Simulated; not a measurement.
# Ir4Si4, a composed functional: a self-consistent calculation at fixed positions

Program: an electronic-structure code (development build), plane waves with its own PAW datasets. The cell matches entry 4132332 of the Crystallography Open Database, at 0.976 times its volume per atom.

## Input

Lengths are in Å, energies in eV and positions fractional. Keys for the starting density, mixing and convergence are left out.

```yaml
crystal:
  lattice:
    - [5.51248129, 0.0, 0.0]
    - [0.0, 3.19502317, 0.0]
    - [0.0, 0.0, 6.22736896]
  atoms:
    - { symbol: Ir, position: [0.50059, 0.7513, 0.20348] }
    - { symbol: Ir, position: [0.00059, 0.7487, 0.29652] }
    - { symbol: Ir, position: [0.49941, 0.2487, 0.79652] }
    - { symbol: Ir, position: [0.99941, 0.2513, 0.70348] }
    - { symbol: Si, position: [0.3172, 0.245, 0.4377] }
    - { symbol: Si, position: [0.8172, 0.255, 0.0623] }
    - { symbol: Si, position: [0.6828, 0.755, 0.5623] }
    - { symbol: Si, position: [0.1828, 0.745, 0.9377] }
kpoints:
  mp_grid: { grid: [3, 6, 3], shift: [0.0, 0.0, 0.0] }
magnetization:
  spin_polarized: false
scf:
  occupations: { method: gaussian, width: 0.2048 }
  lower_state_search: "off"
hamiltonian:
  pseudopotentials: { kind: paw }
  xc: { exchange: rpbe, correlation: vwn5 }
basis:
  ecutwfc: 420
```

## Result

- Free energy: -50773.6532 eV per cell, -6346.7067 eV per atom (its zero depends on the PAW datasets)
- Energy extrapolated to zero smearing: -50773.6087 eV per cell
- Valence electrons: 84
- k-points at the start of the run: 20
- Spin: not polarised

Electrons near each atom are the smooth valence density's integral over a sphere (radii in Å: Ir 1.40, Si 1.40). The spheres may overlap, only waves up to 11 Å⁻¹ are summed, and the values aren't ionic charges.

| Atom | Electrons |
|---|---|
| Ir 1 | 16.44 |
| Ir 2 | 16.44 |
| Ir 3 | 16.44 |
| Ir 4 | 16.44 |
| Si 5 | 4.15 |
| Si 6 | 4.15 |
| Si 7 | 4.15 |
| Si 8 | 4.15 |

Long-wave Fourier components of the smooth valence density, as the integral over the cell of the density times exp(-iG·r), in electrons:

| h k l | d, Å | Re | Im |
|---|---|---|---|
| 1 0 1 | 4.128 | -11.5 | 0.00 |
| 1 0 -1 | 4.128 | -11.5 | 0.00 |
| 0 0 2 | 3.114 | -31.3 | 0.00 |
| 0 1 1 | 2.843 | 34.8 | 0.00 |
| 0 1 -1 | 2.843 | -34.9 | 0.00 |
| 1 1 0 | 2.764 | -0.35 | 0.00 |
| 1 -1 0 | 2.764 | -0.35 | 0.00 |
| 2 0 0 | 2.756 | 34.5 | 0.00 |
| 1 0 2 | 2.711 | 2.00 | 0.00 |
| 1 0 -2 | 2.711 | -2.00 | 0.00 |
| 1 1 1 | 2.526 | 1.94 | 0.00 |
| 1 1 -1 | 2.526 | 2.00 | 0.00 |
| 1 -1 1 | 2.526 | -2.00 | 0.00 |
| 1 -1 -1 | 2.526 | -1.94 | 0.00 |

This state isn't known to be the ground state.
